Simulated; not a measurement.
# O10RbNb3Sr2, r2SCAN: a self-consistent calculation at fixed positions

Program: an electronic-structure code (development build), plane waves with its own PAW datasets. The cell is strained, with displaced atoms. It was generated, and needn't be a real material.

## Input

Lengths are in Å, energies in eV and positions fractional. Keys for the starting density, mixing and convergence are left out.

```yaml
crystal:
  lattice:
    - [3.84736937, -0.00644655, -0.00947332]
    - [-0.00644655, 3.82796618, 0.01770199]
    - [-0.03714747, 0.06941431, 15.39268418]
  atoms:
    - { symbol: O, position: [0.98535773, 0.49251126, 0.26463308] }
    - { symbol: O, position: [0.49981264, 0.99237169, 0.26500088] }
    - { symbol: O, position: [0.99967758, 0.49355413, 0.73322594] }
    - { symbol: O, position: [0.5047431, 0.00964225, 0.73266306] }
    - { symbol: O, position: [0.96703302, 0.0164117, 0.39867495] }
    - { symbol: O, position: [0.98273262, 0.01268345, 0.59881929] }
    - { symbol: Rb, position: [0.49777039, 0.4852399, 0.49791887] }
    - { symbol: O, position: [0.00405531, 0.49935978, 0.9953874] }
    - { symbol: O, position: [0.49568159, 0.99872902, 0.99949608] }
    - { symbol: Nb, position: [0.00144658, 0.01442183, 0.99882122] }
    - { symbol: Nb, position: [0.00259684, 0.98992255, 0.28418614] }
    - { symbol: Nb, position: [0.99301988, 0.99902809, 0.70855939] }
    - { symbol: Sr, position: [0.49061045, 0.50794795, 0.14304123] }
    - { symbol: Sr, position: [0.51240124, 0.50053772, 0.8503415] }
    - { symbol: O, position: [0.98642876, 0.99441073, 0.13147718] }
    - { symbol: O, position: [0.98793979, 0.00215354, 0.87468046] }
kpoints:
  mp_grid: { grid: [5, 5, 2], shift: [0.5, 0.0, 0.5] }
magnetization:
  spin_polarized: false
scf:
  occupations: { method: fermi_dirac }
  lower_state_search: "off"
hamiltonian:
  pseudopotentials: { kind: paw }
  xc: r2scan
basis:
  ecutwfc: 500
```

## Result

- Free energy: -29786.9514 eV per cell, -1861.6845 eV per atom (its zero depends on the PAW datasets)
- Energy extrapolated to zero smearing: -29786.9513 eV per cell
- Valence electrons: 128
- k-points at the start of the run: 25
- Spin: not polarised

Electrons near each atom are the smooth valence density's integral over a sphere (radii in Å: O 0.95, Rb 1.40, Nb 1.40, Sr 1.40). The spheres may overlap, only waves up to 11 Å⁻¹ are summed, and the values aren't ionic charges.

| Atom | Electrons |
|---|---|
| O 1 | 5.87 |
| O 2 | 5.86 |
| O 3 | 5.87 |
| O 4 | 5.86 |
| O 5 | 5.75 |
| O 6 | 5.84 |
| Rb 7 | 7.45 |
| O 8 | 5.90 |
| O 9 | 5.89 |
| Nb 10 | 12.51 |
| Nb 11 | 12.49 |
| Nb 12 | 12.69 |
| Sr 13 | 8.05 |
| Sr 14 | 8.05 |
| O 15 | 5.74 |
| O 16 | 5.78 |

Long-wave Fourier components of the smooth valence density, as its integral over the cell times exp(-iG·r), in electrons:

| h k l | d, Å | Re | Im |
|---|---|---|---|
| 0 0 1 | 15.392 | 17.7 | -0.02 |
| 0 0 2 | 7.696 | -13.8 | -0.56 |
| 0 0 3 | 5.131 | 15.4 | 1.18 |
| 0 0 4 | 3.848 | 23.5 | 2.32 |
| 1 0 0 | 3.847 | 27.9 | 3.02 |
| 0 1 0 | 3.828 | 28.0 | -1.70 |
| 1 0 -1 | 3.737 | 1.94 | -0.97 |
| 1 0 1 | 3.728 | 1.01 | -1.18 |
| 0 1 1 | 3.723 | 2.58 | 0.29 |
| 0 1 -1 | 3.707 | 0.00 | 1.16 |
| 1 0 -2 | 3.448 | -4.31 | -0.58 |
| 0 1 2 | 3.440 | -4.86 | -2.18 |
| 1 0 2 | 3.435 | -6.21 | -1.01 |
| 0 1 -2 | 3.415 | -5.51 | -0.76 |

This state isn't known to be the ground state.
